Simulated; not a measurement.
# Na2C4Hg2N4, PBE: a self-consistent calculation at fixed positions

Program: an electronic-structure code (development build), plane waves with its own PAW datasets. The cell is a known structure type with other elements put in, then strained and with its atoms displaced. It was generated, and needn't be a real material.

## Input

Lengths are in Å, energies in eV and positions fractional. Keys for the starting density, mixing and convergence are left out.

```yaml
crystal:
  lattice:
    - [0.058085, 3.613892, -0.058678]
    - [3.274017, -1.755499, -6.4e-05]
    - [0.778825, 0.283885, -18.06254]
  atoms:
    - { symbol: Na, position: [0.968068, 0.996293, 0.248201] }
    - { symbol: Na, position: [0.077227, 0.018924, 0.748713] }
    - { symbol: C, position: [0.816966, 0.377004, 0.889848] }
    - { symbol: C, position: [0.437624, 0.63592, 0.604508] }
    - { symbol: C, position: [0.174013, 0.602113, 0.106964] }
    - { symbol: C, position: [0.587139, 0.38066, 0.392412] }
    - { symbol: Hg, position: [0.512138, 0.4932, 0.506375] }
    - { symbol: Hg, position: [0.016217, 0.479234, 0.00118] }
    - { symbol: "N", position: [0.669359, 0.34158, 0.827899] }
    - { symbol: "N", position: [0.359065, 0.680465, 0.674349] }
    - { symbol: "N", position: [0.329556, 0.698974, 0.171689] }
    - { symbol: "N", position: [0.634819, 0.335408, 0.325766] }
kpoints:
  mp_grid: { grid: [6, 6, 1], shift: [0.0, 0.5, 0.5] }
magnetization:
  spin_polarized: false
scf:
  occupations: { method: fermi_dirac }
  lower_state_search: "off"
hamiltonian:
  pseudopotentials: { kind: paw }
  xc: pbe
basis:
  ecutwfc: 420
```

## Result

- Free energy: -33134.5322 eV per cell, -2761.2110 eV per atom (its zero depends on the PAW datasets)
- Energy extrapolated to zero smearing: -33134.4887 eV per cell
- Valence electrons: 94
- k-points at the start of the run: 18
- Spin: not polarised

Electrons near each atom are the smooth valence density's integral over a sphere (radii in Å: Na 1.40, C 1.06, Hg 1.40, N 1.02). The spheres may overlap, only waves up to 11 Å⁻¹ are summed, and the values aren't ionic charges.

| Atom | Electrons |
|---|---|
| Na 1 | 8.26 |
| Na 2 | 8.28 |
| C 3 | 4.27 |
| C 4 | 4.20 |
| C 5 | 4.14 |
| C 6 | 4.28 |
| Hg 7 | 18.81 |
| Hg 8 | 18.68 |
| N 9 | 5.12 |
| N 10 | 4.97 |
| N 11 | 4.99 |
| N 12 | 5.13 |

Long-wave Fourier components of the smooth valence density, as its integral over the cell times exp(-iG·r), in electrons:

| h k l | d, Å | Re | Im |
|---|---|---|---|
| 0 0 1 | 18.048 | 0.09 | 0.66 |
| 0 0 2 | 9.024 | 12.8 | -2.09 |
| 0 0 3 | 6.016 | -0.27 | 1.65 |
| 0 0 4 | 4.512 | 29.8 | -2.86 |
| 0 0 5 | 3.610 | 0.05 | 2.35 |
| 0 1 0 | 3.298 | -26.4 | -2.49 |
| 0 1 1 | 3.274 | 0.85 | -2.05 |
| 0 1 -1 | 3.215 | -0.84 | -0.65 |
| 1 0 0 | 3.208 | 2.52 | -1.86 |
| 1 0 1 | 3.188 | 33.8 | -3.79 |
| 0 1 2 | 3.150 | -20.8 | -1.74 |
| 1 0 -1 | 3.131 | 28.4 | -1.13 |
| 1 -1 0 | 3.128 | 3.80 | -0.44 |
| 1 -1 1 | 3.083 | -28.5 | 4.91 |

This state isn't known to be the ground state.
